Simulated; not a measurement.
# B4Mg6Pr2, PBE +U: a self-consistent calculation at fixed positions

Program: an electronic-structure code (development build), plane waves with its own PAW datasets. The cell is a known structure type with other elements put in, at an estimated volume. It was generated, and needn't be a real material.

## Input

Lengths are in Å, energies in eV and positions fractional. Keys for the starting density, mixing and convergence are left out.

```yaml
crystal:
  lattice:
    - [2.90341206, 5.02886079, 0.0]
    - [-2.90341206, 5.02886079, 3.14361498]
    - [5.80682411, 0.0, 3.14361498]
  atoms:
    - { symbol: B, position: [0.0, 0.6667, 0.3333] }
    - { symbol: B, position: [0.5, 0.1667, 0.8333] }
    - { symbol: B, position: [0.49995, 0.83335, 0.16665] }
    - { symbol: B, position: [0.99995, 0.33335, 0.66665] }
    - { symbol: Mg, position: [0.0, 0.0, 0.5] }
    - { symbol: Mg, position: [0.5, 0.5, 0.0] }
    - { symbol: Mg, position: [0.25, 0.25, 0.25] }
    - { symbol: Mg, position: [0.75, 0.75, 0.75] }
    - { symbol: Mg, position: [0.0, 0.5, 0.0] }
    - { symbol: Mg, position: [0.5, 0.0, 0.5] }
    - { symbol: Pr, position: [0.0, 0.0, 0.0], spin: 2.0 }
    - { symbol: Pr, position: [0.5, 0.5, 0.5], spin: 2.0 }
kpoints:
  mp_grid: { grid: [4, 4, 4], shift: [0.0, 0.0, 0.0] }
magnetization:
  spin_polarized: true
scf:
  occupations: { method: fermi_dirac }
hamiltonian:
  pseudopotentials: { kind: paw }
  xc: pbe
  hubbard:
    projectors: all-electron-ortho-atomic
    sites: [{ species: Pr, l: f, u_eff: 2.94 }]
basis:
  ecutwfc: 420
```

## Result

- Free energy: -26029.0673 eV per cell, -2169.0889 eV per atom (its zero depends on the PAW datasets)
- Energy extrapolated to zero smearing: -26028.9894 eV per cell
- Valence electrons: 98
- k-points at the start of the run: 36 (the crystal's symmetry wasn't imposed)
- Spin: collinear
- Total spin moment of the cell: about 4.5 μB

Electrons near each atom are the smooth valence density's integral over a sphere (radii in Å: B 1.15, Mg 1.40, Pr 1.40). The spheres may overlap, only waves up to 11 Å⁻¹ are summed, and the values aren't ionic charges. The spin moments are the program's own, from other spheres that don't overlap.

| Atom | Electrons | Spin moment, μB |
|---|---|---|
| B 1 | 2.67 | -0.01 |
| B 2 | 2.67 | -0.01 |
| B 3 | 2.67 | -0.01 |
| B 4 | 2.67 | -0.01 |
| Mg 5 | 9.45 | 0.00 |
| Mg 6 | 9.45 | 0.00 |
| Mg 7 | 9.44 | 0.00 |
| Mg 8 | 9.44 | 0.00 |
| Mg 9 | 9.44 | 0.00 |
| Mg 10 | 9.44 | 0.00 |
| Pr 11 | 10.57 | 2.12 |
| Pr 12 | 10.57 | 2.12 |

Long-wave Fourier components of the smooth valence density, as its integral over the cell times exp(-iG·r), in electrons:

| h k l | d, Å | Re | Im |
|---|---|---|---|
| 1 1 0 | 5.029 | -3.32 | 0.00 |
| 1 0 1 | 5.029 | -3.32 | 0.00 |
| 0 1 -1 | 5.029 | -3.33 | 0.00 |
| 0 1 1 | 3.144 | -25.6 | 0.00 |
| 2 1 1 | 2.903 | 2.05 | 0.00 |
| 1 2 -1 | 2.903 | 2.01 | 0.00 |
| 1 -1 2 | 2.903 | 2.01 | 0.00 |
| 1 0 -1 | 2.666 | 20.4 | 0.00 |
| 1 2 1 | 2.666 | 20.4 | 0.00 |
| 1 -1 0 | 2.666 | 20.4 | 0.00 |
| 0 2 0 | 2.666 | 20.4 | 0.00 |
| 1 1 2 | 2.666 | 20.4 | 0.00 |
| 0 0 2 | 2.666 | 20.4 | 0.00 |
| 2 2 0 | 2.514 | 45.7 | 0.00 |

This state isn't known to be the ground state. An open f shell has many self-consistent states, and a run often ends in a higher one.
